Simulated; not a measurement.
# Hg4Se4, a composed functional: a self-consistent calculation at fixed positions

Program: an electronic-structure code (development build), plane waves with its own PAW datasets. The cell is strained, with displaced atoms. It was generated, and needn't be a real material.

## Input

Lengths are in Å, energies in eV and positions fractional. Keys for the starting density, mixing and convergence are left out.

```yaml
crystal:
  lattice:
    - [-3.110855, 5.977443, 3.072357]
    - [2.755556, -3.220352, 6.252675]
    - [2.999441, 3.039259, -0.212489]
  atoms:
    - { symbol: Hg, position: [0.026844, 0.981067, 0.986733] }
    - { symbol: Hg, position: [0.001454, 0.498211, 0.518835] }
    - { symbol: Hg, position: [0.503418, 0.742475, 0.749611] }
    - { symbol: Hg, position: [0.477822, 0.25325, 0.234657] }
    - { symbol: Se, position: [0.11233, 0.173775, 0.447464] }
    - { symbol: Se, position: [0.115615, 0.688685, 0.975442] }
    - { symbol: Se, position: [0.606374, 0.944415, 0.246478] }
    - { symbol: Se, position: [0.627449, 0.454399, 0.663797] }
kpoints:
  mp_grid: { grid: [3, 3, 5], shift: [0.0, 0.5, 0.5] }
magnetization:
  spin_polarized: false
scf:
  occupations: { method: gaussian, width: 0.0582 }
  lower_state_search: "off"
hamiltonian:
  pseudopotentials: { kind: paw }
  xc:
    exchange: { pbe: { weight: 1.0, kappa: 0.836, mu: 0.2048 } }
    correlation: lda
basis:
  ecutwfc: 420
```

## Result

- Free energy: -77540.9786 eV per cell, -9692.6223 eV per atom (its zero depends on the PAW datasets)
- Energy extrapolated to zero smearing: -77540.9786 eV per cell
- Valence electrons: 144
- k-points at the start of the run: 23
- Spin: not polarised

Electrons near each atom are the smooth valence density's integral over a sphere (radii in Å: Hg 1.40, Se 1.40). The spheres may overlap, only waves up to 11 Å⁻¹ are summed, and the values aren't ionic charges.

| Atom | Electrons |
|---|---|
| Hg 1 | 18.70 |
| Hg 2 | 18.63 |
| Hg 3 | 18.68 |
| Hg 4 | 18.60 |
| Se 5 | 15.11 |
| Se 6 | 15.19 |
| Se 7 | 15.01 |
| Se 8 | 15.12 |

Long-wave Fourier components of the smooth valence density, as its integral over the cell times exp(-iG·r), in electrons:

| h k l | d, Å | Re | Im |
|---|---|---|---|
| 0 1 0 | 7.454 | -0.36 | 3.44 |
| 1 0 0 | 7.088 | 0.25 | -4.91 |
| 1 -1 0 | 5.526 | 2.73 | -5.71 |
| 1 1 0 | 4.819 | -1.16 | -3.80 |
| 0 0 1 | 4.125 | -4.31 | -0.92 |
| 1 0 1 | 4.027 | -0.48 | -4.09 |
| 1 -1 1 | 3.748 | -2.55 | -5.64 |
| 0 2 0 | 3.727 | 3.52 | -1.07 |
| 0 1 -1 | 3.689 | 52.0 | 48.9 |
| 2 0 0 | 3.544 | 60.7 | -49.1 |
| 0 1 1 | 3.534 | -1.97 | -1.17 |
| 1 -2 0 | 3.501 | 49.9 | 42.1 |
| 2 -1 0 | 3.384 | -4.56 | -7.25 |
| 1 1 1 | 3.369 | 58.2 | 48.1 |

This state isn't known to be the ground state.
